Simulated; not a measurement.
# CdI2, a composed functional: a self-consistent calculation at fixed positions

Program: an electronic-structure code (development build), plane waves with its own PAW datasets. The cell matches entry 1539851 of the Crystallography Open Database, at 1.035 times its volume per atom.

## Input

Lengths are in Å, energies in eV and positions fractional. Keys for the starting density, mixing and convergence are left out.

```yaml
crystal:
  lattice:
    - [4.2929708, 0.0, 0.0]
    - [-2.1464854, 3.71781994, 0.0]
    - [0.0, 0.0, 6.93814485]
  atoms:
    - { symbol: Cd, position: [0.0, 0.0, 0.0] }
    - { symbol: I, position: [0.3333, 0.6667, 0.2492] }
    - { symbol: I, position: [0.6667, 0.3333, 0.7508] }
kpoints:
  mp_grid: { grid: [5, 5, 3], shift: [0.0, 0.0, 0.0] }
magnetization:
  spin_polarized: false
scf:
  occupations: { method: fermi_dirac }
  lower_state_search: "off"
hamiltonian:
  pseudopotentials: { kind: paw }
  xc:
    exchange: { pbe: { weight: 1.0, kappa: 0.483, mu: 0.2069 } }
    correlation: pbe
basis:
  ecutwfc: 420
```

## Result

- Free energy: -23219.9167 eV per cell, -7739.9722 eV per atom (its zero depends on the PAW datasets)
- Energy extrapolated to zero smearing: -23219.9167 eV per cell
- Valence electrons: 54
- k-points at the start of the run: 24
- Spin: not polarised

Electrons near each atom are the smooth valence density's integral over a sphere (radii in Å: Cd 1.40, I 1.40). The spheres may overlap, only waves up to 11 Å⁻¹ are summed, and the values aren't ionic charges.

| Atom | Electrons |
|---|---|
| Cd 1 | 18.55 |
| I 2 | 15.05 |
| I 3 | 15.05 |

Long-wave Fourier components of the smooth valence density, as its integral over the cell times exp(-iG·r), in electrons:

| h k l | d, Å | Re | Im |
|---|---|---|---|
| 0 0 1 | 6.938 | 18.4 | 0.00 |
| 1 -1 0 | 3.718 | 3.25 | 0.00 |
| 0 1 0 | 3.718 | 3.27 | 0.00 |
| 1 0 0 | 3.718 | 3.27 | 0.00 |
| 0 0 2 | 3.469 | -8.00 | 0.00 |
| 1 -1 1 | 3.277 | 32.9 | 0.00 |
| 1 -1 -1 | 3.277 | -4.72 | 0.00 |
| 1 0 1 | 3.277 | -4.73 | 0.00 |
| 1 0 -1 | 3.277 | 32.9 | 0.00 |
| 0 1 1 | 3.277 | 32.9 | 0.00 |
| 0 1 -1 | 3.277 | -4.73 | 0.00 |
| 1 -1 2 | 2.536 | 20.6 | 0.00 |
| 1 -1 -2 | 2.536 | 20.2 | 0.00 |
| 1 0 2 | 2.536 | 20.2 | 0.00 |

This state isn't known to be the ground state.
